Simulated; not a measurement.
# Ru2Ti2, PBE: a self-consistent calculation at fixed positions

Program: an electronic-structure code (development build), plane waves with its own PAW datasets. The cell is strained, with displaced atoms. It was generated, and needn't be a real material.

## Input

Lengths are in Å, energies in eV and positions fractional. Keys for the starting density, mixing and convergence are left out.

```yaml
crystal:
  lattice:
    - [2.9294, -0.076193, -2.889718]
    - [-0.034925, 3.152442, 0.041268]
    - [3.230054, 0.006344, 3.190373]
  atoms:
    - { symbol: Ru, position: [0.971867, 0.990076, 0.074966] }
    - { symbol: Ru, position: [0.469052, 0.023617, 0.492731] }
    - { symbol: Ti, position: [0.01753, 0.575942, 0.536243] }
    - { symbol: Ti, position: [0.469541, 0.501355, 0.951033] }
kpoints:
  mp_grid: { grid: [5, 6, 4], shift: [0.0, 0.0, 0.5] }
magnetization:
  spin_polarized: false
scf:
  occupations: { method: fermi_dirac }
  lower_state_search: "off"
hamiltonian:
  pseudopotentials: { kind: paw }
  xc: pbe
basis:
  ecutwfc: 420
```

## Result

- Free energy: -16758.2954 eV per cell, -4189.5738 eV per atom (its zero depends on the PAW datasets)
- Energy extrapolated to zero smearing: -16758.2448 eV per cell
- Valence electrons: 56
- k-points at the start of the run: 60
- Spin: not polarised

Electrons near each atom are the smooth valence density's integral over a sphere (radii in Å: Ru 1.40, Ti 1.40). The spheres may overlap, only waves up to 11 Å⁻¹ are summed, and the values aren't ionic charges.

| Atom | Electrons |
|---|---|
| Ru 1 | 15.32 |
| Ru 2 | 15.43 |
| Ti 3 | 11.41 |
| Ti 4 | 11.20 |

Long-wave Fourier components of the smooth valence density, as its integral over the cell times exp(-iG·r), in electrons:

| h k l | d, Å | Re | Im |
|---|---|---|---|
| 0 0 1 | 4.540 | -1.58 | -1.36 |
| 1 0 0 | 4.113 | 0.16 | -2.94 |
| 0 1 0 | 3.151 | 5.79 | 2.74 |
| 1 0 1 | 3.068 | 5.50 | -1.61 |
| 1 0 -1 | 3.028 | 2.81 | 7.41 |
| 0 1 1 | 2.592 | -1.85 | -8.50 |
| 0 1 -1 | 2.585 | -0.89 | 6.16 |
| 1 -1 0 | 2.545 | 0.70 | -2.86 |
| 1 1 0 | 2.459 | 0.69 | 5.98 |
| 0 0 2 | 2.270 | 20.6 | -4.26 |
| 1 -1 1 | 2.225 | 22.8 | 3.61 |
| 1 -1 -1 | 2.215 | 22.0 | 8.18 |
| 1 1 1 | 2.172 | 21.2 | -2.27 |
| 1 1 -1 | 2.153 | 21.4 | 1.73 |

This state isn't known to be the ground state.
